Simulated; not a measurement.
# Nd4Ge2Zn10, PBE: a self-consistent calculation at fixed positions

Program: an electronic-structure code (development build), plane waves with its own PAW datasets. The cell is a known structure type with other elements put in, then strained and with its atoms displaced. It was generated, and needn't be a real material.

## Input

Lengths are in Å, energies in eV and positions fractional. Keys for the starting density, mixing and convergence are left out.

```yaml
crystal:
  lattice:
    - [4.410501, -0.05752, 0.057653]
    - [2.311968, -8.337082, -0.050578]
    - [-0.117472, -0.087206, -9.041477]
  atoms:
    - { symbol: Nd, position: [0.80553, 0.397079, 0.745385] }
    - { symbol: Nd, position: [0.192253, 0.598222, 0.247754] }
    - { symbol: Nd, position: [0.992172, 0.004043, 0.000882] }
    - { symbol: Nd, position: [0.003257, 0.003643, 0.498833] }
    - { symbol: Ge, position: [0.444553, 0.111916, 0.750528] }
    - { symbol: Ge, position: [0.563659, 0.890939, 0.252578] }
    - { symbol: Zn, position: [0.177007, 0.629053, 0.892577] }
    - { symbol: Zn, position: [0.810523, 0.367601, 0.387875] }
    - { symbol: Zn, position: [0.804858, 0.365181, 0.111493] }
    - { symbol: Zn, position: [0.195495, 0.623997, 0.601021] }
    - { symbol: Zn, position: [0.355407, 0.313896, 0.988617] }
    - { symbol: Zn, position: [0.664635, 0.690355, 0.485574] }
    - { symbol: Zn, position: [0.641419, 0.694705, 0.022347] }
    - { symbol: Zn, position: [0.328564, 0.310537, 0.517121] }
    - { symbol: Zn, position: [0.61587, 0.783911, 0.748339] }
    - { symbol: Zn, position: [0.388881, 0.208271, 0.252142] }
kpoints:
  mp_grid: { grid: [4, 2, 2], shift: [0.5, 0.0, 0.0] }
magnetization:
  spin_polarized: false
scf:
  occupations: { method: fermi_dirac }
  lower_state_search: "off"
hamiltonian:
  pseudopotentials: { kind: paw }
  xc: pbe
basis:
  ecutwfc: 420
```

## Result

- Free energy: -71104.4879 eV per cell, -4444.0305 eV per atom (its zero depends on the PAW datasets)
- Energy extrapolated to zero smearing: -71103.1878 eV per cell
- Valence electrons: 204
- k-points at the start of the run: 8
- Spin: not polarised

Electrons near each atom are the smooth valence density's integral over a sphere (radii in Å: Nd 1.40, Ge 1.40, Zn 1.40). The spheres may overlap, only waves up to 11 Å⁻¹ are summed, and the values aren't ionic charges.

| Atom | Electrons |
|---|---|
| Nd 1 | 11.55 |
| Nd 2 | 11.56 |
| Nd 3 | 11.45 |
| Nd 4 | 11.44 |
| Ge 5 | 12.88 |
| Ge 6 | 12.91 |
| Zn 7 | 11.33 |
| Zn 8 | 11.38 |
| Zn 9 | 11.37 |
| Zn 10 | 11.37 |
| Zn 11 | 11.39 |
| Zn 12 | 11.38 |
| Zn 13 | 11.36 |
| Zn 14 | 11.40 |
| Zn 15 | 11.22 |
| Zn 16 | 11.25 |

Long-wave Fourier components of the smooth valence density, as its integral over the cell times exp(-iG·r), in electrons:

| h k l | d, Å | Re | Im |
|---|---|---|---|
| 0 0 1 | 9.038 | -0.92 | -1.61 |
| 0 1 0 | 8.305 | -17.4 | -1.40 |
| 0 1 1 | 6.176 | -6.79 | -0.21 |
| 0 1 -1 | 6.056 | 7.77 | 0.48 |
| 0 0 2 | 4.519 | 4.43 | -1.76 |
| 1 1 0 | 4.289 | -19.9 | 1.16 |
| 1 0 0 | 4.233 | -18.7 | 1.06 |
| 0 2 0 | 4.152 | -20.9 | -0.90 |
| 0 1 2 | 4.003 | -9.68 | 2.49 |
| 0 1 -2 | 3.937 | -9.66 | -0.47 |
| 1 1 -1 | 3.906 | 6.69 | 2.02 |
| 1 0 -1 | 3.879 | -6.77 | 0.58 |
| 1 1 1 | 3.844 | -2.01 | 1.22 |
| 0 2 1 | 3.802 | 17.4 | 0.52 |

This state isn't known to be the ground state.
